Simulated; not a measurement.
# I2O4Sr2Zn2, a composed functional: a self-consistent calculation at fixed positions

Program: an electronic-structure code (development build), plane waves with its own PAW datasets. The cell is a slab in vacuum. It was generated, and needn't be a real material.

## Input

Lengths are in Å, energies in eV and positions fractional. Keys for the starting density, mixing and convergence are left out.

```yaml
crystal:
  lattice:
    - [5.512445, 0.0, 0.0]
    - [-0.101796, -6.993923, 0.0]
    - [0.0, 0.0, 13.823765]
  atoms:
    - { symbol: I, position: [0.740876, 0.632567, 0.153964] }
    - { symbol: I, position: [0.220496, 0.758298, 0.353946] }
    - { symbol: O, position: [0.992053, 0.266573, 0.351456] }
    - { symbol: O, position: [0.525067, 0.108498, 0.16342] }
    - { symbol: O, position: [0.981485, 0.138728, 0.16148] }
    - { symbol: O, position: [0.477151, 0.285612, 0.346837] }
    - { symbol: Sr, position: [0.74342, 0.223069, 0.02224] }
    - { symbol: Sr, position: [0.248027, 0.889732, 0.098315] }
    - { symbol: Zn, position: [0.731475, 0.086758, 0.281984] }
    - { symbol: Zn, position: [0.240692, 0.33008, 0.228783] }
kpoints:
  mp_grid: { grid: [3, 3, 1], shift: [0.0, 0.0, 0.0] }
magnetization:
  spin_polarized: false
scf:
  occupations: { method: fermi_dirac }
  lower_state_search: "off"
hamiltonian:
  pseudopotentials: { kind: paw }
  xc: { exchange: slater, correlation: lda }
basis:
  ecutwfc: 420
```

## Result

- Free energy: -30308.4034 eV per cell, -3030.8403 eV per atom (its zero depends on the PAW datasets)
- Energy extrapolated to zero smearing: -30308.2414 eV per cell
- Valence electrons: 102
- k-points at the start of the run: 5
- Spin: not polarised

Electrons near each atom are the smooth valence density's integral over a sphere (radii in Å: I 1.40, O 0.95, Sr 1.40, Zn 1.40). The spheres may overlap, only waves up to 11 Å⁻¹ are summed, and the values aren't ionic charges.

| Atom | Electrons |
|---|---|
| I 1 | 15.07 |
| I 2 | 14.95 |
| O 3 | 5.27 |
| O 4 | 5.55 |
| O 5 | 5.52 |
| O 6 | 5.28 |
| Sr 7 | 8.07 |
| Sr 8 | 8.10 |
| Zn 9 | 11.15 |
| Zn 10 | 10.99 |

Long-wave Fourier components of the smooth valence density, as its integral over the cell times exp(-iG·r), in electrons:

| h k l | d, Å | Re | Im |
|---|---|---|---|
| 0 0 1 | 13.824 | 14.5 | -76.8 |
| 0 1 0 | 6.994 | 8.64 | -11.1 |
| 0 0 2 | 6.912 | -28.3 | -8.02 |
| 0 1 1 | 6.241 | -5.19 | -9.47 |
| 0 1 -1 | 6.241 | 11.2 | 1.45 |
| 1 0 0 | 5.512 | 1.07 | 1.23 |
| 1 0 1 | 5.120 | -3.85 | 14.5 |
| 1 0 -1 | 5.120 | -0.15 | 16.0 |
| 0 1 2 | 4.916 | 1.16 | 7.60 |
| 0 1 -2 | 4.916 | -1.83 | 8.23 |
| 0 0 3 | 4.608 | 4.50 | -4.65 |
| 1 -1 0 | 4.360 | -11.3 | -0.63 |
| 1 0 2 | 4.309 | 15.8 | 5.46 |
| 1 0 -2 | 4.309 | -15.2 | 0.56 |

This state isn't known to be the ground state.
